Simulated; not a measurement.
# Cl6Ge2, PBE: a self-consistent calculation at fixed positions

Program: an electronic-structure code (development build), plane waves with its own PAW datasets. The cell is a known structure type with other elements put in, then strained and with its atoms displaced. It was generated, and needn't be a real material.

## Input

Lengths are in Å, energies in eV and positions fractional. Keys for the starting density, mixing and convergence are left out.

```yaml
crystal:
  lattice:
    - [3.133979, 5.414789, -0.003636]
    - [3.134666, -5.415187, 0.000268]
    - [2.253435, 0.002287, -6.755785]
  atoms:
    - { symbol: Cl, position: [0.754569, 0.740688, 0.737908] }
    - { symbol: Cl, position: [0.243137, 0.245123, 0.252197] }
    - { symbol: Cl, position: [0.433173, 0.105545, 0.764614] }
    - { symbol: Cl, position: [0.868625, 0.570388, 0.219957] }
    - { symbol: Cl, position: [0.570362, 0.874324, 0.231904] }
    - { symbol: Cl, position: [0.10525, 0.437774, 0.768356] }
    - { symbol: Ge, position: [0.459099, 0.459992, 0.649042] }
    - { symbol: Ge, position: [0.568052, 0.558839, 0.336567] }
kpoints:
  mp_grid: { grid: [4, 4, 3], shift: [0.0, 0.0, 0.0] }
magnetization:
  spin_polarized: false
scf:
  occupations: { method: fermi_dirac }
  lower_state_search: "off"
hamiltonian:
  pseudopotentials: { kind: paw }
  xc: pbe
basis:
  ecutwfc: 420
```

## Result

- Free energy: -15071.8970 eV per cell, -1883.9871 eV per atom (its zero depends on the PAW datasets)
- Energy extrapolated to zero smearing: -15071.8970 eV per cell
- Valence electrons: 70
- k-points at the start of the run: 26
- Spin: not polarised

Electrons near each atom are the smooth valence density's integral over a sphere (radii in Å: Cl 1.28, Ge 1.40). The spheres may overlap, only waves up to 11 Å⁻¹ are summed, and the values aren't ionic charges.

| Atom | Electrons |
|---|---|
| Cl 1 | 6.27 |
| Cl 2 | 6.20 |
| Cl 3 | 6.23 |
| Cl 4 | 6.48 |
| Cl 5 | 6.37 |
| Cl 6 | 6.21 |
| Ge 7 | 13.70 |
| Ge 8 | 14.28 |

Long-wave Fourier components of the smooth valence density, as its integral over the cell times exp(-iG·r), in electrons:

| h k l | d, Å | Re | Im |
|---|---|---|---|
| 0 0 1 | 6.755 | -11.5 | -0.55 |
| 1 -1 0 | 5.415 | 26.3 | -1.17 |
| 0 1 0 | 5.213 | -24.6 | 2.02 |
| 1 0 0 | 5.211 | -23.9 | 2.60 |
| 1 0 1 | 4.826 | 19.6 | -0.15 |
| 0 1 1 | 4.825 | 18.2 | -0.46 |
| 1 -1 1 | 4.226 | -13.7 | -2.25 |
| 1 -1 -1 | 4.223 | -13.7 | 2.40 |
| 0 1 -1 | 3.664 | 4.76 | -0.51 |
| 1 0 -1 | 3.663 | 4.55 | -1.05 |
| 0 0 2 | 3.377 | -31.1 | -1.90 |
| 1 0 2 | 3.281 | 5.18 | -0.50 |
| 0 1 2 | 3.280 | 5.55 | 0.10 |
| 1 1 1 | 3.108 | -24.5 | 1.41 |

This state isn't known to be the ground state.
